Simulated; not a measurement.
# Ga3Mg3Nd3F, PBE +U: a self-consistent calculation at fixed positions

Program: an electronic-structure code (development build), plane waves with its own PAW datasets. The cell is a crystal's, with a point defect. It was generated, and needn't be a real material.

## Input

Lengths are in Å, energies in eV and positions fractional. Keys for the starting density, mixing and convergence are left out.

```yaml
crystal:
  lattice:
    - [3.884882, 6.65556, 0.04849]
    - [-3.677091, 6.535591, 0.076488]
    - [-0.016963, 0.043716, 4.578242]
  atoms:
    - { symbol: Ga, position: [0.684512, 0.652997, 0.499122] }
    - { symbol: Ga, position: [0.338171, 0.318763, 0.528877] }
    - { symbol: Mg, position: [0.733473, 0.230443, 0.521673] }
    - { symbol: Mg, position: [0.217362, 0.002137, 0.464617] }
    - { symbol: Mg, position: [0.983352, 0.776724, 0.500903] }
    - { symbol: Ga, position: [0.989262, 0.005667, 0.002772] }
    - { symbol: Nd, position: [0.428038, 0.563275, 0.014406] }
    - { symbol: Nd, position: [0.575239, 0.99831, 0.019907] }
    - { symbol: Nd, position: [0.002354, 0.426352, 0.0091] }
    - { symbol: F, position: [0.195086, 0.080833, 0.901675] }
  symmetry: { detect: false, time_reversal: true }
kpoints:
  mp_grid: { grid: [3, 3, 4], shift: [0.5, 0.0, 0.5] }
magnetization:
  spin_polarized: true
scf:
  occupations: { method: fermi_dirac }
  lower_state_search: "off"
hamiltonian:
  pseudopotentials: { kind: paw }
  xc: pbe
  hubbard:
    projectors: all-electron-ortho-atomic
    sites: [{ species: Nd, l: f, u_eff: 3.6 }]
total_charge: -2
basis:
  ecutwfc: 420
```

## Result

- Free energy: -39903.9745 eV per cell, -3990.3975 eV per atom (its zero depends on the PAW datasets)
- Energy extrapolated to zero smearing: -39903.8348 eV per cell
- Valence electrons: 120
- k-points at the start of the run: 18
- Spin: collinear
- Total spin moment of the cell: about 10.6 μB

Electrons near each atom are the smooth valence density's integral over a sphere (radii in Å: Ga 1.40, Mg 1.40, Nd 1.40, F 0.96). The spheres may overlap, only waves up to 11 Å⁻¹ are summed, and the values aren't ionic charges. The spin moments are the program's own, from other spheres that don't overlap.

| Atom | Electrons | Spin moment, μB |
|---|---|---|
| Ga 1 | 12.08 | -0.03 |
| Ga 2 | 12.14 | -0.03 |
| Mg 3 | 9.07 | 0.00 |
| Mg 4 | 9.12 | 0.00 |
| Mg 5 | 9.02 | 0.00 |
| Ga 6 | 12.27 | 0.00 |
| Nd 7 | 11.61 | 3.36 |
| Nd 8 | 11.63 | 3.23 |
| Nd 9 | 11.65 | 3.08 |
| F 10 | 6.79 | 0.01 |

Long-wave Fourier components of the smooth valence density, as its integral over the cell times exp(-iG·r), in electrons:

| h k l | d, Å | Re | Im |
|---|---|---|---|
| 1 0 0 | 6.649 | 3.73 | -3.43 |
| 1 1 0 | 6.592 | -0.16 | -3.29 |
| 0 1 0 | 6.470 | 7.95 | -5.40 |
| 0 0 1 | 4.577 | -1.55 | 1.94 |
| 2 1 0 | 3.853 | 4.88 | -3.44 |
| 1 1 1 | 3.794 | 4.22 | -5.98 |
| 1 -1 0 | 3.780 | 21.5 | -7.01 |
| 1 0 1 | 3.775 | 8.31 | -4.91 |
| 1 0 -1 | 3.766 | 3.88 | -6.37 |
| 0 1 1 | 3.766 | 12.1 | -1.76 |
| 1 2 0 | 3.748 | 13.2 | -2.55 |
| 1 1 -1 | 3.727 | 4.08 | -5.12 |
| 0 1 -1 | 3.709 | 3.22 | -2.79 |
| 2 0 0 | 3.325 | 3.72 | -4.04 |

This state isn't known to be the ground state. An open f shell has many self-consistent states, and a run often ends in a higher one.
